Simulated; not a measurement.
# Te8La6, r2SCAN: a self-consistent calculation at fixed positions

Program: an electronic-structure code (development build), plane waves with its own PAW datasets. The cell is strained, with displaced atoms. It was generated, and needn't be a real material.

## Input

Lengths are in Å, energies in eV and positions fractional. Keys for the starting density, mixing and convergence are left out.

```yaml
crystal:
  lattice:
    - [-4.805922, 4.787481, 4.689144]
    - [4.904827, -4.763407, 4.763976]
    - [4.579668, 4.537154, -4.665071]
  atoms:
    - { symbol: Te, position: [0.170434, 0.148102, 0.164159] }
    - { symbol: Te, position: [0.840822, 0.504095, 0.997852] }
    - { symbol: Te, position: [0.500165, 0.001937, 0.335088] }
    - { symbol: Te, position: [0.005307, 0.82947, 0.489122] }
    - { symbol: Te, position: [0.333442, 0.497241, 0.002934] }
    - { symbol: Te, position: [0.667808, 0.658672, 0.670997] }
    - { symbol: Te, position: [0.996076, 0.340527, 0.490976] }
    - { symbol: Te, position: [0.487883, 0.993148, 0.834857] }
    - { symbol: La, position: [0.25049, 0.632263, 0.37384] }
    - { symbol: La, position: [0.366162, 0.230592, 0.611106] }
    - { symbol: La, position: [0.749041, 0.870703, 0.113615] }
    - { symbol: La, position: [0.13303, 0.751937, 0.879918] }
    - { symbol: La, position: [0.63339, 0.38085, 0.251869] }
    - { symbol: La, position: [0.868667, 0.116887, 0.741655] }
kpoints:
  mp_grid: { grid: [3, 3, 3], shift: [0.0, 0.5, 0.0] }
magnetization:
  spin_polarized: false
scf:
  occupations: { method: fermi_dirac, width: 0.1204 }
  lower_state_search: "off"
hamiltonian:
  pseudopotentials: { kind: paw }
  xc: r2scan
basis:
  ecutwfc: 500
```

## Result

- Free energy: -93571.5253 eV per cell, -6683.6804 eV per atom (its zero depends on the PAW datasets)
- Energy extrapolated to zero smearing: -93571.3275 eV per cell
- Valence electrons: 194
- k-points at the start of the run: 14
- Spin: not polarised

Electrons near each atom are the smooth valence density's integral over a sphere (radii in Å: Te 1.40, La 1.40). The spheres may overlap, only waves up to 11 Å⁻¹ are summed, and the values aren't ionic charges.

| Atom | Electrons |
|---|---|
| Te 1 | 14.31 |
| Te 2 | 14.30 |
| Te 3 | 14.33 |
| Te 4 | 14.32 |
| Te 5 | 14.29 |
| Te 6 | 14.31 |
| Te 7 | 14.29 |
| Te 8 | 14.33 |
| La 9 | 8.21 |
| La 10 | 8.21 |
| La 11 | 8.21 |
| La 12 | 8.23 |
| La 13 | 8.21 |
| La 14 | 8.17 |

Long-wave Fourier components of the smooth valence density, as its integral over the cell times exp(-iG·r), in electrons:

| h k l | d, Å | Re | Im |
|---|---|---|---|
| 1 -1 0 | 6.809 | -2.61 | -4.89 |
| 0 1 0 | 6.763 | 1.27 | 2.67 |
| 1 0 0 | 6.654 | 0.43 | -1.74 |
| 1 0 -1 | 6.622 | 0.37 | 0.97 |
| 0 1 -1 | 6.615 | 0.69 | 2.28 |
| 0 0 1 | 6.489 | 0.16 | -1.89 |
| 1 -1 -1 | 4.737 | 3.22 | 0.60 |
| 1 1 -1 | 4.726 | -1.79 | 1.02 |
| 1 -1 1 | 4.658 | 0.71 | 0.89 |
| 1 -2 0 | 3.944 | -20.7 | -4.96 |
| 0 2 -1 | 3.902 | 22.8 | -3.04 |
| 2 -1 -1 | 3.896 | 25.8 | -4.76 |
| 1 -2 1 | 3.892 | 20.4 | 1.50 |
| 2 -1 0 | 3.880 | 19.1 | -4.00 |

This state isn't known to be the ground state.
